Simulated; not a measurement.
# Ti8O23NSr8, PBE: a self-consistent calculation at fixed positions

Program: an electronic-structure code (development build), plane waves with its own PAW datasets. The cell is a crystal's, with a point defect. It was generated, and needn't be a real material.

## Input

Lengths are in Å, energies in eV and positions fractional. Keys for the starting density, mixing and convergence are left out.

```yaml
crystal:
  lattice:
    - [7.80842488, 0.0, 0.0]
    - [0.0, 7.80842488, 0.0]
    - [0.0, 0.0, 7.80842488]
  atoms:
    - { symbol: Ti, position: [0.0, 0.0, 0.0] }
    - { symbol: Ti, position: [0.0, 0.0, 0.5] }
    - { symbol: Ti, position: [0.0, 0.5, 0.0] }
    - { symbol: Ti, position: [0.0, 0.5, 0.5] }
    - { symbol: Ti, position: [0.5, 0.0, 0.0] }
    - { symbol: Ti, position: [0.5, 0.0, 0.5] }
    - { symbol: Ti, position: [0.5, 0.5, 0.012251033] }
    - { symbol: Ti, position: [0.5, 0.5, 0.487748967] }
    - { symbol: O, position: [0.25, 0.0, 0.0] }
    - { symbol: O, position: [0.25, 0.0, 0.5] }
    - { symbol: O, position: [0.25, 0.5, 0.0] }
    - { symbol: O, position: [0.25, 0.5, 0.5] }
    - { symbol: O, position: [0.75, 0.0, 0.0] }
    - { symbol: O, position: [0.75, 0.0, 0.5] }
    - { symbol: O, position: [0.75, 0.5, 0.0] }
    - { symbol: O, position: [0.75, 0.5, 0.5] }
    - { symbol: O, position: [0.0, 0.25, 0.0] }
    - { symbol: O, position: [0.0, 0.25, 0.5] }
    - { symbol: O, position: [0.0, 0.75, 0.0] }
    - { symbol: O, position: [0.0, 0.75, 0.5] }
    - { symbol: O, position: [0.5, 0.25, 0.0] }
    - { symbol: O, position: [0.5, 0.25, 0.5] }
    - { symbol: O, position: [0.5, 0.75, 0.0] }
    - { symbol: O, position: [0.5, 0.75, 0.5] }
    - { symbol: O, position: [0.0, 0.0, 0.25] }
    - { symbol: O, position: [0.0, 0.0, 0.75] }
    - { symbol: O, position: [0.0, 0.5, 0.25] }
    - { symbol: O, position: [0.0, 0.5, 0.75] }
    - { symbol: O, position: [0.5, 0.0, 0.25] }
    - { symbol: O, position: [0.5, 0.0, 0.75] }
    - { symbol: O, position: [0.5, 0.5, 0.25] }
    - { symbol: "N", position: [0.5, 0.5, 0.75], spin: 1.0 }
    - { symbol: Sr, position: [0.25, 0.25, 0.25] }
    - { symbol: Sr, position: [0.25, 0.25, 0.75] }
    - { symbol: Sr, position: [0.25, 0.75, 0.25] }
    - { symbol: Sr, position: [0.25, 0.75, 0.75] }
    - { symbol: Sr, position: [0.75, 0.25, 0.25] }
    - { symbol: Sr, position: [0.75, 0.25, 0.75] }
    - { symbol: Sr, position: [0.75, 0.75, 0.25] }
    - { symbol: Sr, position: [0.75, 0.75, 0.75] }
kpoints:
  mp_grid: { grid: [3, 3, 3], shift: [0.0, 0.0, 0.0] }
magnetization:
  spin_polarized: true
scf:
  occupations: { method: fermi_dirac, width: 0.0238 }
hamiltonian:
  pseudopotentials: { kind: paw }
  xc: pbe
basis:
  ecutwfc: 420
```

## Result

- Free energy: -61849.1471 eV per cell, -1546.2287 eV per atom (its zero depends on the PAW datasets)
- Energy extrapolated to zero smearing: -61849.1458 eV per cell
- Valence electrons: 319
- k-points at the start of the run: 14 (the crystal's symmetry wasn't imposed)
- Spin: collinear

Electrons near each atom are the smooth valence density's integral over a sphere (radii in Å: Ti 1.40, O 0.95, N 1.02, Sr 1.40). The spheres may overlap, only waves up to 11 Å⁻¹ are summed, and the values aren't ionic charges. The spin moments are the program's own, from other spheres that don't overlap.

| Atom | Electrons | Spin moment, μB |
|---|---|---|
| Ti 1 | 12.08 | 0.00 |
| Ti 2 | 12.08 | 0.00 |
| Ti 3 | 12.08 | 0.00 |
| Ti 4 | 12.08 | 0.00 |
| Ti 5 | 12.08 | 0.00 |
| Ti 6 | 12.08 | 0.00 |
| Ti 7 | 12.19 | -0.02 |
| Ti 8 | 12.19 | -0.02 |
| O 9 | 5.74 | 0.00 |
| O 10 | 5.74 | 0.00 |
| O 11 | 5.74 | 0.03 |
| O 12 | 5.74 | 0.03 |
| O 13 | 5.74 | 0.00 |
| O 14 | 5.74 | 0.00 |
| O 15 | 5.74 | 0.03 |
| O 16 | 5.74 | 0.03 |
| O 17 | 5.74 | 0.00 |
| O 18 | 5.74 | 0.00 |
| O 19 | 5.74 | 0.00 |
| O 20 | 5.74 | 0.00 |
| O 21 | 5.74 | 0.03 |
| O 22 | 5.74 | 0.03 |
| O 23 | 5.74 | 0.03 |
| O 24 | 5.74 | 0.03 |
| O 25 | 5.74 | 0.00 |
| O 26 | 5.74 | 0.01 |
| O 27 | 5.74 | 0.01 |
| O 28 | 5.74 | 0.01 |
| O 29 | 5.74 | 0.01 |
| O 30 | 5.74 | 0.01 |
| O 31 | 5.82 | 0.00 |
| N 32 | 4.75 | 0.56 |
| Sr 33 | 8.07 | 0.00 |
| Sr 34 | 8.07 | 0.00 |
| Sr 35 | 8.07 | 0.00 |
| Sr 36 | 8.06 | 0.01 |
| Sr 37 | 8.07 | 0.00 |
| Sr 38 | 8.06 | 0.01 |
| Sr 39 | 8.07 | 0.00 |
| Sr 40 | 8.07 | 0.00 |

Long-wave Fourier components of the smooth valence density, as its integral over the cell times exp(-iG·r), in electrons:

| h k l | d, Å | Re | Im |
|---|---|---|---|
| 0 0 1 | 7.808 | 0.00 | -2.62 |
| 0 1 0 | 7.808 | 1.02 | 0.00 |
| 1 0 0 | 7.808 | 1.02 | 0.00 |
| 0 1 1 | 5.521 | 0.00 | 2.51 |
| 0 1 -1 | 5.521 | 0.00 | -2.51 |
| 1 0 1 | 5.521 | 0.00 | 2.51 |
| 1 0 -1 | 5.521 | 0.00 | -2.51 |
| 1 1 0 | 5.521 | -1.06 | 0.00 |
| 1 -1 0 | 5.521 | -0.98 | 0.00 |
| 1 1 1 | 4.508 | 0.00 | -2.45 |
| 1 1 -1 | 4.508 | 0.00 | 2.45 |
| 1 -1 1 | 4.508 | 0.00 | -2.35 |
| 1 -1 -1 | 4.508 | 0.00 | 2.35 |
| 0 0 2 | 3.904 | 61.9 | 0.00 |

This state isn't known to be the ground state.
